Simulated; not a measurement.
# HgSbF6, a composed functional: a self-consistent calculation at fixed positions

Program: an electronic-structure code (development build), plane waves with its own PAW datasets. The cell is a known structure type with other elements put in, at an estimated volume, with no exact symmetry. It was generated, and needn't be a real material.

## Input

Lengths are in Å, energies in eV and positions fractional. Keys for the starting density, mixing and convergence are left out.

```yaml
crystal:
  lattice:
    - [0.03413524, 6.02353741, 0.08622836]
    - [6.11742788, 0.03413524, -0.01448013]
    - [3.08682808, 2.96305398, -4.67971714]
  atoms:
    - { symbol: Hg, position: [0.99631, 0.000824, 0.002351] }
    - { symbol: Sb, position: [0.497772, 0.492546, 0.00633] }
    - { symbol: F, position: [0.238251, 0.249737, 0.000435] }
    - { symbol: F, position: [0.247685, 0.751537, 0.999726] }
    - { symbol: F, position: [0.765209, 0.766286, 0.998604] }
    - { symbol: F, position: [0.759865, 0.249019, 0.993265] }
    - { symbol: F, position: [0.217566, 0.217783, 0.566618] }
    - { symbol: F, position: [0.794396, 0.78453, 0.431615] }
kpoints:
  mp_grid: { grid: [4, 4, 4], shift: [0.0, 0.0, 0.0] }
magnetization:
  spin_polarized: false
scf:
  occupations: { method: cold, width: 0.0234 }
  lower_state_search: "off"
hamiltonian:
  pseudopotentials: { kind: paw }
  xc: { exchange: pbe, correlation: lyp }
basis:
  ecutwfc: 420
```

## Result

- Free energy: -25131.3675 eV per cell, -3141.4209 eV per atom (its zero depends on the PAW datasets)
- Energy extrapolated to zero smearing: -25131.3674 eV per cell
- Valence electrons: 77
- k-points at the start of the run: 36
- Spin: not polarised

Electrons near each atom are the smooth valence density's integral over a sphere (radii in Å: Hg 1.40, Sb 1.40, F 0.96). The spheres may overlap, only waves up to 11 Å⁻¹ are summed, and the values aren't ionic charges.

| Atom | Electrons |
|---|---|
| Hg 1 | 18.81 |
| Sb 2 | 12.57 |
| F 3 | 6.67 |
| F 4 | 6.67 |
| F 5 | 6.68 |
| F 6 | 6.69 |
| F 7 | 6.63 |
| F 8 | 6.64 |

Long-wave Fourier components of the smooth valence density, as its integral over the cell times exp(-iG·r), in electrons:

| h k l | d, Å | Re | Im |
|---|---|---|---|
| 0 1 1 | 5.143 | 8.54 | -0.41 |
| 1 0 0 | 5.141 | 9.52 | 0.08 |
| 0 1 0 | 5.120 | 8.29 | -0.65 |
| 1 0 1 | 5.011 | 8.37 | 0.35 |
| 0 0 1 | 4.714 | 40.9 | -0.42 |
| 1 1 1 | 4.316 | 38.8 | 0.45 |
| 1 -1 0 | 4.267 | 38.5 | 0.47 |
| 1 1 0 | 3.210 | 12.0 | 1.65 |
| 1 -1 -1 | 3.201 | 11.9 | 1.90 |
| 1 1 2 | 3.157 | 11.6 | 0.84 |
| 1 -1 1 | 3.127 | 11.3 | 0.24 |
| 0 2 1 | 3.058 | 10.4 | 0.92 |
| 2 0 1 | 3.011 | 10.2 | 0.00 |
| 1 0 -1 | 2.819 | -1.56 | 0.24 |

This state isn't known to be the ground state.
